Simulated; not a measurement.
# PtSiAl2Sr3, r2SCAN: a self-consistent calculation at fixed positions

Program: an electronic-structure code (development build), plane waves with its own PAW datasets. The cell is a crystal's, with a point defect. It was generated, and needn't be a real material.

## Input

Lengths are in Å, energies in eV and positions fractional. Keys for the starting density, mixing and convergence are left out.

```yaml
crystal:
  lattice:
    - [0.016176, -0.004369, 4.798546]
    - [4.060487, 0.00038, 0.013645]
    - [2.023042, 9.505119, -2.401049]
  atoms:
    - { symbol: Pt, position: [0.361175, 0.654798, 0.724331] }
    - { symbol: Si, position: [0.621773, 0.363783, 0.275151] }
    - { symbol: Al, position: [0.448082, 0.126392, 0.857163] }
    - { symbol: Al, position: [0.55826, 0.946987, 0.127309] }
    - { symbol: Sr, position: [0.046698, 0.478683, 0.011141] }
    - { symbol: Sr, position: [0.204123, 0.832051, 0.363898] }
    - { symbol: Sr, position: [0.823753, 0.188594, 0.624616] }
kpoints:
  mp_grid: { grid: [4, 5, 2], shift: [0.5, 0.0, 0.5] }
magnetization:
  spin_polarized: false
scf:
  occupations: { method: fermi_dirac }
  lower_state_search: "off"
hamiltonian:
  pseudopotentials: { kind: paw }
  xc: r2scan
basis:
  ecutwfc: 500
```

## Result

- Free energy: -24925.6733 eV per cell, -3560.8105 eV per atom (its zero depends on the PAW datasets)
- Energy extrapolated to zero smearing: -24925.5993 eV per cell
- Valence electrons: 58
- k-points at the start of the run: 20
- Spin: not polarised

Electrons near each atom are the smooth valence density's integral over a sphere (radii in Å: Pt 1.40, Si 1.40, Al 1.40, Sr 1.40). The spheres may overlap, only waves up to 11 Å⁻¹ are summed, and the values aren't ionic charges.

| Atom | Electrons |
|---|---|
| Pt 1 | 17.10 |
| Si 2 | 3.34 |
| Al 3 | 2.44 |
| Al 4 | 2.23 |
| Sr 5 | 8.07 |
| Sr 6 | 8.06 |
| Sr 7 | 8.04 |

Long-wave Fourier components of the smooth valence density, as its integral over the cell times exp(-iG·r), in electrons:

| h k l | d, Å | Re | Im |
|---|---|---|---|
| 0 0 1 | 9.503 | -3.16 | 12.4 |
| 0 0 2 | 4.751 | -10.9 | -4.99 |
| 1 0 -1 | 4.654 | -1.17 | 6.94 |
| 1 0 0 | 4.651 | -2.57 | -11.9 |
| 0 1 1 | 3.971 | -10.5 | -8.63 |
| 0 1 0 | 3.971 | -7.70 | 7.90 |
| 1 0 -2 | 3.828 | 7.32 | 6.99 |
| 1 0 1 | 3.822 | 6.61 | -7.12 |
| 0 1 2 | 3.419 | -3.35 | -6.77 |
| 0 1 -1 | 3.418 | -2.60 | 4.31 |
| 0 0 3 | 3.168 | 17.5 | -9.38 |
| 1 1 0 | 3.110 | 16.1 | -1.36 |
| 1 -1 -1 | 3.089 | 16.3 | 2.26 |
| 1 0 -3 | 2.982 | 17.4 | -11.0 |

This state isn't known to be the ground state.
